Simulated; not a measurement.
# K2La2Ti2O8, r2SCAN: a self-consistent calculation at fixed positions

Program: an electronic-structure code (development build), plane waves with its own PAW datasets. The cell is a slab in vacuum. It was generated, and needn't be a real material.

## Input

Lengths are in Å, energies in eV and positions fractional. Keys for the starting density, mixing and convergence are left out.

```yaml
crystal:
  lattice:
    - [3.882823, 0.0, 0.0]
    - [-0.051695, 4.056543, 0.0]
    - [0.0, 0.0, 22.758641]
  atoms:
    - { symbol: K, position: [0.250282, 0.281876, 0.062422] }
    - { symbol: K, position: [0.759442, 0.705929, 0.550203] }
    - { symbol: La, position: [0.219876, 0.238338, 0.245156] }
    - { symbol: La, position: [0.738758, 0.719277, 0.366191] }
    - { symbol: Ti, position: [0.735769, 0.789139, 0.146371] }
    - { symbol: Ti, position: [0.255289, 0.204766, 0.465153] }
    - { symbol: O, position: [0.762083, 0.223742, 0.163603] }
    - { symbol: O, position: [0.27157, 0.750782, 0.170598] }
    - { symbol: O, position: [0.224273, 0.777603, 0.441908] }
    - { symbol: O, position: [0.740202, 0.230805, 0.449292] }
    - { symbol: O, position: [0.22105, 0.246965, 0.554055] }
    - { symbol: O, position: [0.770777, 0.769144, 0.064292] }
    - { symbol: O, position: [0.211503, 0.247435, 0.34436] }
    - { symbol: O, position: [0.723136, 0.713056, 0.269347] }
kpoints:
  mp_grid: { grid: [5, 5, 1], shift: [0.5, 0.0, 0.0] }
magnetization:
  spin_polarized: false
scf:
  occupations: { method: cold, width: 0.0543 }
  lower_state_search: "off"
hamiltonian:
  pseudopotentials: { kind: paw }
  xc: r2scan
basis:
  ecutwfc: 500
```

## Result

- Free energy: -25193.5404 eV per cell, -1799.5386 eV per atom (its zero depends on the PAW datasets)
- Energy extrapolated to zero smearing: -25193.5404 eV per cell
- Valence electrons: 112
- k-points at the start of the run: 13
- Spin: not polarised

Electrons near each atom are the smooth valence density's integral over a sphere (radii in Å: K 1.40, La 1.40, Ti 1.40, O 0.95). The spheres may overlap, only waves up to 11 Å⁻¹ are summed, and the values aren't ionic charges.

| Atom | Electrons |
|---|---|
| K 1 | 7.85 |
| K 2 | 7.86 |
| La 3 | 8.15 |
| La 4 | 8.18 |
| Ti 5 | 11.80 |
| Ti 6 | 11.55 |
| O 7 | 5.74 |
| O 8 | 5.74 |
| O 9 | 5.74 |
| O 10 | 5.73 |
| O 11 | 5.53 |
| O 12 | 5.61 |
| O 13 | 5.64 |
| O 14 | 5.65 |

Long-wave Fourier components of the smooth valence density, as its integral over the cell times exp(-iG·r), in electrons:

| h k l | d, Å | Re | Im |
|---|---|---|---|
| 0 0 1 | 22.759 | -21.0 | -57.0 |
| 0 0 2 | 11.379 | 13.1 | -11.8 |
| 0 0 3 | 7.586 | -24.5 | -13.8 |
| 0 0 4 | 5.690 | -1.17 | 0.40 |
| 0 0 5 | 4.552 | -2.26 | 0.72 |
| 0 1 0 | 4.056 | 2.95 | -0.26 |
| 0 1 1 | 3.994 | 3.81 | 7.66 |
| 0 1 -1 | 3.994 | -4.29 | 12.1 |
| 1 0 0 | 3.882 | 2.18 | 0.28 |
| 1 0 1 | 3.827 | 1.93 | 9.75 |
| 1 0 -1 | 3.827 | -5.31 | 9.79 |
| 0 1 2 | 3.821 | 9.63 | -8.86 |
| 0 1 -2 | 3.821 | -6.60 | -7.27 |
| 0 0 6 | 3.793 | -1.65 | -0.43 |

This state isn't known to be the ground state.
